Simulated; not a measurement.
# NiNaZnH2, r2SCAN: a self-consistent calculation at fixed positions

Program: an electronic-structure code (development build), plane waves with its own PAW datasets. The cell is a crystal's, with a point defect. It was generated, and needn't be a real material.

## Input

Lengths are in Å, energies in eV and positions fractional. Keys for the starting density, mixing and convergence are left out.

```yaml
crystal:
  lattice:
    - [3.59209, -0.005866, -0.00863]
    - [-0.005866, 3.607207, 0.011295]
    - [-0.00863, 0.011295, 3.599423]
  atoms:
    - { symbol: Ni, position: [0.98593, 0.986245, 0.016106] }
    - { symbol: Na, position: [0.523282, 0.53353, 0.515632] }
    - { symbol: Zn, position: [0.500213, 0.999611, 0.012505] }
    - { symbol: H, position: [0.993852, 0.50169, 0.990904] }
    - { symbol: H, position: [0.007022, 0.982146, 0.512873] }
kpoints:
  mp_grid: { grid: [5, 5, 5], shift: [0.0, 0.0, 0.0] }
magnetization:
  spin_polarized: false
scf:
  occupations: { method: cold, width: 0.1957 }
  lower_state_search: "off"
hamiltonian:
  pseudopotentials: { kind: paw }
  xc: r2scan
basis:
  ecutwfc: 500
```

## Result

- Free energy: -10686.0322 eV per cell, -2137.2064 eV per atom (its zero depends on the PAW datasets)
- Energy extrapolated to zero smearing: -10686.0275 eV per cell
- Valence electrons: 41
- k-points at the start of the run: 63
- Spin: not polarised

Electrons near each atom are the smooth valence density's integral over a sphere (radii in Å: Ni 1.38, Na 1.40, Zn 1.40, H 0.66). The spheres may overlap, only waves up to 11 Å⁻¹ are summed, and the values aren't ionic charges.

| Atom | Electrons |
|---|---|
| Ni 1 | 19.22 |
| Na 2 | 8.60 |
| Zn 3 | 13.63 |
| H 4 | 0.64 |
| H 5 | 0.64 |

Long-wave Fourier components of the smooth valence density, as its integral over the cell times exp(-iG·r), in electrons:

| h k l | d, Å | Re | Im |
|---|---|---|---|
| 0 1 0 | 3.607 | 17.0 | 2.91 |
| 0 0 1 | 3.599 | 16.8 | -1.42 |
| 1 0 0 | 3.592 | -0.04 | 2.37 |
| 0 1 1 | 2.556 | 24.9 | -2.68 |
| 1 -1 0 | 2.549 | 11.0 | 0.34 |
| 1 0 -1 | 2.549 | 10.8 | 1.44 |
| 1 1 0 | 2.541 | 10.4 | 0.04 |
| 0 1 -1 | 2.540 | 24.8 | 2.20 |
| 1 0 1 | 2.537 | 10.8 | -0.91 |
| 1 -1 -1 | 2.088 | -2.09 | -0.23 |
| 1 1 1 | 2.077 | -1.56 | 3.69 |
| 1 1 -1 | 2.075 | -2.32 | 3.78 |
| 1 -1 1 | 2.073 | -2.12 | -0.29 |
| 0 2 0 | 1.804 | 20.5 | -0.24 |

This state isn't known to be the ground state.
